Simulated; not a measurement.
# BH2, PBE: a self-consistent calculation at fixed positions

Program: an electronic-structure code (development build), plane waves with its own PAW datasets. The system is an isolated atom, molecule or cluster in a periodic box.

## Input

Lengths are in Å, energies in eV and positions fractional. Keys for the starting density, mixing and convergence are left out.

```yaml
crystal:
  lattice:
    - [10.225584, 0.0, 0.0]
    - [0.0, 8.523394, 0.0]
    - [0.0, 0.0, 9.202217]
  atoms:
    - { symbol: B, position: [0.503753983, 0.480290491, 0.466689781], spin: 1.0 }
    - { symbol: H, position: [0.408464701, 0.531955003, 0.514800788] }
    - { symbol: H, position: [0.591535299, 0.468044997, 0.533310219] }
kpoints:
  mp_grid: { grid: [1, 1, 1], shift: [0.0, 0.0, 0.0] }
magnetization:
  spin_polarized: true
scf:
  occupations: { method: fermi_dirac }
hamiltonian:
  pseudopotentials: { kind: paw }
  xc: pbe
basis:
  ecutwfc: 420
```

## Result

- Free energy: -184.1054 eV per cell, -61.3685 eV per atom (its zero depends on the PAW datasets)
- Energy extrapolated to zero smearing: -184.1052 eV per cell
- Valence electrons: 5
- k-points at the start of the run: 1
- Spin: collinear
- Total spin moment of the cell: about 1.0 μB

Electrons near each atom are the smooth valence density's integral over a sphere (radii in Å: B 1.15, H 0.66). The spheres may overlap, only waves up to 11 Å⁻¹ are summed, and the values aren't ionic charges. The spin moments are the program's own, from other spheres that don't overlap.

| Atom | Electrons | Spin moment, μB |
|---|---|---|
| B 1 | 2.88 | 0.08 |
| H 2 | 0.82 | 0.01 |
| H 3 | 0.88 | 0.01 |

Long-wave Fourier components of the smooth valence density, as its integral over the cell times exp(-iG·r), in electrons:

| h k l | d, Å | Re | Im |
|---|---|---|---|
| 1 0 0 | 10.226 | -4.38 | 0.06 |
| 0 0 1 | 9.202 | -4.51 | -0.32 |
| 0 1 0 | 8.523 | -4.57 | -0.35 |
| 1 0 1 | 6.840 | 3.89 | 0.27 |
| 1 0 -1 | 6.840 | 4.00 | -0.37 |
| 1 1 0 | 6.547 | 4.26 | 0.27 |
| 1 -1 0 | 6.547 | 3.77 | -0.37 |
| 0 1 1 | 6.253 | 4.04 | 0.56 |
| 0 1 -1 | 6.253 | 4.24 | 0.03 |
| 1 1 1 | 5.335 | -3.72 | -0.48 |
| 1 1 -1 | 5.335 | -4.01 | 0.02 |
| 1 -1 1 | 5.335 | -3.44 | 0.02 |
| 1 -1 -1 | 5.335 | -3.36 | 0.59 |
| 2 0 0 | 5.113 | 2.88 | -0.10 |

This state isn't known to be the ground state.
